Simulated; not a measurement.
# KNi2P2, r2SCAN: a self-consistent calculation at fixed positions

Program: an electronic-structure code (development build), plane waves with its own PAW datasets. The cell is a known structure type with other elements put in, then strained and with its atoms displaced. It was generated, and needn't be a real material.

## Input

Lengths are in Å, energies in eV and positions fractional. Keys for the starting density, mixing and convergence are left out.

```yaml
crystal:
  lattice:
    - [-0.021971, 3.72614, -0.096069]
    - [3.811726, -0.021971, -0.018924]
    - [1.926513, 2.012686, -6.54881]
  atoms:
    - { symbol: K, position: [0.024657, 0.040089, 0.986265] }
    - { symbol: Ni, position: [0.742304, 0.249157, 0.48608] }
    - { symbol: Ni, position: [0.203229, 0.760168, 0.516239] }
    - { symbol: P, position: [0.346127, 0.360428, 0.274617] }
    - { symbol: P, position: [0.645798, 0.65068, 0.720435] }
kpoints:
  mp_grid: { grid: [5, 5, 3], shift: [0.5, 0.0, 0.0] }
magnetization:
  spin_polarized: false
scf:
  occupations: { method: fermi_dirac, width: 0.0738 }
  lower_state_search: "off"
hamiltonian:
  pseudopotentials: { kind: paw }
  xc: r2scan
basis:
  ecutwfc: 500
```

## Result

- Free energy: -14752.9726 eV per cell, -2950.5945 eV per atom (its zero depends on the PAW datasets)
- Energy extrapolated to zero smearing: -14752.9280 eV per cell
- Valence electrons: 55
- k-points at the start of the run: 38
- Spin: not polarised

Electrons near each atom are the smooth valence density's integral over a sphere (radii in Å: K 1.40, Ni 1.38, P 1.39). The spheres may overlap, only waves up to 11 Å⁻¹ are summed, and the values aren't ionic charges.

| Atom | Electrons |
|---|---|
| K 1 | 7.91 |
| Ni 2 | 17.78 |
| Ni 3 | 17.86 |
| P 4 | 4.49 |
| P 5 | 4.68 |

Long-wave Fourier components of the smooth valence density, as its integral over the cell times exp(-iG·r), in electrons:

| h k l | d, Å | Re | Im |
|---|---|---|---|
| 0 0 1 | 6.485 | -27.2 | 0.89 |
| 0 1 1 | 3.667 | -1.44 | -0.78 |
| 0 1 0 | 3.647 | 3.64 | -1.38 |
| 1 0 1 | 3.627 | 1.55 | -0.69 |
| 1 0 0 | 3.531 | 6.45 | -0.35 |
| 0 0 2 | 3.242 | 29.0 | 0.39 |
| 1 0 2 | 2.894 | 5.72 | -0.06 |
| 0 1 2 | 2.874 | 13.4 | -0.66 |
| 0 1 -1 | 2.845 | 8.78 | -1.75 |
| 1 0 -1 | 2.753 | 1.36 | -2.11 |
| 1 -1 0 | 2.679 | -17.7 | -4.47 |
| 1 1 1 | 2.647 | -18.5 | -4.82 |
| 1 -1 1 | 2.502 | 27.9 | 5.48 |
| 1 1 2 | 2.489 | 28.2 | 2.16 |

This state isn't known to be the ground state.
